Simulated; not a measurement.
# GeRbI3, PBE: a self-consistent calculation at fixed positions

Program: an electronic-structure code (development build), plane waves with its own PAW datasets. The cell is strained, with displaced atoms. It was generated, and needn't be a real material.

## Input

Lengths are in Å, energies in eV and positions fractional. Keys for the starting density, mixing and convergence are left out.

```yaml
crystal:
  lattice:
    - [5.948896, 0.006344, -0.005696]
    - [0.006344, 5.98951, -0.013261]
    - [-0.005696, -0.013261, 5.938327]
  atoms:
    - { symbol: Ge, position: [0.995632, 0.001848, 0.996873] }
    - { symbol: Rb, position: [0.491371, 0.506864, 0.50274] }
    - { symbol: I, position: [0.503266, 0.991258, 0.000104] }
    - { symbol: I, position: [0.997568, 0.491509, 0.005402] }
    - { symbol: I, position: [0.006426, 0.993722, 0.503433] }
kpoints:
  mp_grid: { grid: [3, 3, 3], shift: [0.0, 0.5, 0.5] }
magnetization:
  spin_polarized: false
scf:
  occupations: { method: fermi_dirac }
  lower_state_search: "off"
hamiltonian:
  pseudopotentials: { kind: paw }
  xc: pbe
basis:
  ecutwfc: 420
```

## Result

- Free energy: -30104.9073 eV per cell, -6020.9815 eV per atom (its zero depends on the PAW datasets)
- Energy extrapolated to zero smearing: -30104.9066 eV per cell
- Valence electrons: 74
- k-points at the start of the run: 14
- Spin: not polarised

Electrons near each atom are the smooth valence density's integral over a sphere (radii in Å: Ge 1.40, Rb 1.40, I 1.40). The spheres may overlap, only waves up to 11 Å⁻¹ are summed, and the values aren't ionic charges.

| Atom | Electrons |
|---|---|
| Ge 1 | 12.44 |
| Rb 2 | 7.38 |
| I 3 | 15.06 |
| I 4 | 15.09 |
| I 5 | 15.09 |

Long-wave Fourier components of the smooth valence density, as the integral over the cell of the density times exp(-iG·r), in electrons:

| h k l | d, Å | Re | Im |
|---|---|---|---|
| 0 1 0 | 5.989 | 20.0 | 0.77 |
| 1 0 0 | 5.949 | 20.0 | -0.11 |
| 0 0 1 | 5.938 | 20.0 | 0.17 |
| 0 1 -1 | 4.226 | 4.04 | -1.70 |
| 1 1 0 | 4.225 | 4.06 | -1.10 |
| 1 -1 0 | 4.216 | 3.99 | 1.44 |
| 0 1 1 | 4.208 | 3.96 | -0.05 |
| 1 0 -1 | 4.207 | 3.99 | 1.62 |
| 1 0 1 | 4.199 | 4.03 | 1.57 |
| 1 1 -1 | 3.450 | -28.4 | -1.97 |
| 1 -1 1 | 3.441 | -28.3 | 3.03 |
| 1 1 1 | 3.435 | -28.4 | -0.12 |
| 1 -1 -1 | 3.435 | -28.3 | 1.19 |
| 0 2 0 | 2.995 | 43.8 | 2.41 |

This state isn't known to be the ground state.
